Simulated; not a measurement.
# Li4C4N4, a composed functional: a self-consistent calculation at fixed positions

Program: an electronic-structure code (development build), plane waves with its own PAW datasets. The cell is a slab in vacuum. It was generated, and needn't be a real material.

## Input

Lengths are in Å, energies in eV and positions fractional. Keys for the starting density, mixing and convergence are left out.

```yaml
crystal:
  lattice:
    - [8.9464, 0.0, 0.0]
    - [-0.221055, 3.897969, 0.0]
    - [0.0, 0.0, 22.81240808]
  atoms:
    - { symbol: Li, position: [0.364524, 0.288735, 0.58177206] }
    - { symbol: Li, position: [0.631392, 0.759015, 0.6026299] }
    - { symbol: Li, position: [0.129331, 0.769134, 0.44305557] }
    - { symbol: Li, position: [0.890292, 0.295912, 0.45874582] }
    - { symbol: C, position: [0.203409, 0.272678, 0.52438812] }
    - { symbol: C, position: [0.80602, 0.730769, 0.37260424] }
    - { symbol: C, position: [0.317496, 0.736604, 0.38166281] }
    - { symbol: C, position: [0.684402, 0.291087, 0.51379305] }
    - { symbol: "N", position: [0.079162, 0.288991, 0.49142639] }
    - { symbol: "N", position: [0.90904, 0.789612, 0.40421124] }
    - { symbol: "N", position: [0.403176, 0.819756, 0.62739576] }
    - { symbol: "N", position: [0.594596, 0.320565, 0.55015086] }
kpoints:
  mp_grid: { grid: [2, 5, 1], shift: [0.5, 0.0, 0.0] }
magnetization:
  spin_polarized: false
scf:
  occupations: { method: fermi_dirac, width: 0.0324 }
  lower_state_search: "off"
hamiltonian:
  pseudopotentials: { kind: paw }
  xc:
    exchange: { pbe: { weight: 1.0, kappa: 0.586, mu: 0.1895 } }
    correlation: pbe
efield:
  axis: 3
  dipole_correction: true
basis:
  ecutwfc: 420
```

## Result

- Free energy: -3320.3198 eV per cell, -276.6933 eV per atom (its zero depends on the PAW datasets)
- Energy extrapolated to zero smearing: -3320.2650 eV per cell
- Valence electrons: 48
- k-points at the start of the run: 5
- Spin: not polarised

Electrons near each atom are the smooth valence density's integral over a sphere (radii in Å: Li 1.40, C 1.06, N 1.02). The spheres may overlap, only waves up to 11 Å⁻¹ are summed, and the values aren't ionic charges.

| Atom | Electrons |
|---|---|
| Li 1 | 3.06 |
| Li 2 | 2.61 |
| Li 3 | 2.78 |
| Li 4 | 3.12 |
| C 5 | 3.88 |
| C 6 | 4.35 |
| C 7 | 2.87 |
| C 8 | 4.49 |
| N 9 | 4.98 |
| N 10 | 5.30 |
| N 11 | 4.27 |
| N 12 | 5.34 |

Long-wave Fourier components of the smooth valence density, as the integral over the cell of the density times exp(-iG·r), in electrons:

| h k l | d, Å | Re | Im |
|---|---|---|---|
| 0 0 1 | 22.812 | -41.3 | -1.19 |
| 0 0 2 | 11.406 | 24.8 | 1.34 |
| 1 0 0 | 8.932 | -0.10 | -0.06 |
| 1 0 1 | 8.317 | 1.85 | -9.59 |
| 1 0 -1 | 8.317 | -3.93 | 9.59 |
| 0 0 3 | 7.604 | -6.98 | -0.13 |
| 1 0 2 | 7.032 | -0.10 | 15.4 |
| 1 0 -2 | 7.032 | 7.39 | -15.3 |
| 1 0 3 | 5.790 | -3.89 | -15.5 |
| 1 0 -3 | 5.790 | -7.93 | 15.6 |
| 0 0 4 | 5.703 | -4.31 | -1.85 |
| 1 0 4 | 4.807 | 7.40 | 11.0 |
| 1 0 -4 | 4.807 | 5.32 | -11.8 |
| 0 0 5 | 4.562 | 6.31 | 3.57 |

This state isn't known to be the ground state.
